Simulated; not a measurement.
# O6Bi2Ag2, a composed functional: a self-consistent calculation at fixed positions

Program: an electronic-structure code (development build), plane waves with its own PAW datasets. The cell matches entry 1509237 of the Crystallography Open Database, at 1.004 times its volume per atom.

## Input

Lengths are in Å, energies in eV and positions fractional. Keys for the starting density, mixing and convergence are left out.

```yaml
crystal:
  lattice:
    - [5.647539, 0.0, 0.0]
    - [-2.82377, 4.890913, 0.0]
    - [0.0, -3.260605, 5.378898]
  atoms:
    - { symbol: O, position: [0.5375, 0.479, 0.7815] }
    - { symbol: O, position: [0.3025, 0.84, 0.7815] }
    - { symbol: O, position: [0.9415, 0.244, 0.7815] }
    - { symbol: O, position: [0.4625, 0.521, 0.2185] }
    - { symbol: O, position: [0.6975, 0.16, 0.2185] }
    - { symbol: O, position: [0.0585, 0.756, 0.2185] }
    - { symbol: Bi, position: [0.3404, 0.6808, 0.0212] }
    - { symbol: Bi, position: [0.6596, 0.3192, 0.9788] }
    - { symbol: Ag, position: [0.1312, 0.2624, 0.3936] }
    - { symbol: Ag, position: [0.8688, 0.7376, 0.6064] }
kpoints:
  mp_grid: { grid: [2, 3, 2], shift: [0, 0, 0] }
magnetization:
  spin_polarized: false
scf:
  occupations: { method: fermi_dirac }
hamiltonian:
  pseudopotentials: { kind: paw }
  xc: { preset: r2scan0, exx: 0.162 }
basis:
  ecutwfc: 500
```

## Result

The hybrid ran on the mesh above. Its free energy and density were then corrected to a 4×4×4 mesh, by adding the change that an r2SCAN run showed between the two meshes.

- Free energy: -43426.0856 eV per cell, -4342.6086 eV per atom (its zero depends on the PAW datasets)
- Valence electrons: 104
- k-points at the start of the run: 8
- Spin: not polarised

Electrons near each atom are the smooth valence density's integral over a sphere (radii in Å: O 0.95, Bi 1.40, Ag 1.40). The spheres may overlap, only waves up to 11 Å⁻¹ are summed, and the values aren't ionic charges.

| Atom | Electrons |
|---|---|
| O 1 | 5.67 |
| O 2 | 5.67 |
| O 3 | 5.67 |
| O 4 | 5.67 |
| O 5 | 5.67 |
| O 6 | 5.67 |
| Bi 7 | 13.04 |
| Bi 8 | 13.04 |
| Ag 9 | 17.86 |
| Ag 10 | 17.86 |

Long-wave Fourier components of the smooth valence density, as its integral over the cell times exp(-iG·r), in electrons:

| h k l | d, Å | Re | Im |
|---|---|---|---|
| 0 0 1 | 5.379 | 3.70 | 0.00 |
| 0 1 -1 | 4.681 | 5.91 | 0.00 |
| 1 0 0 | 4.681 | 5.91 | 0.00 |
| 1 -1 0 | 4.681 | 5.91 | 0.00 |
| 0 1 0 | 4.183 | -15.3 | 0.00 |
| 1 0 -1 | 4.183 | -15.3 | 0.00 |
| 1 -1 1 | 4.183 | -15.3 | 0.00 |
| 0 1 -2 | 3.112 | -33.5 | 0.00 |
| 1 0 1 | 3.112 | -33.5 | 0.00 |
| 1 -1 -1 | 3.112 | -33.5 | 0.00 |
| 1 1 -1 | 2.824 | 27.0 | 0.00 |
| 1 -2 1 | 2.824 | 27.0 | 0.00 |
| 2 -1 0 | 2.824 | 27.0 | 0.00 |
| 0 1 1 | 2.694 | -15.5 | 0.00 |

This state isn't known to be the ground state.
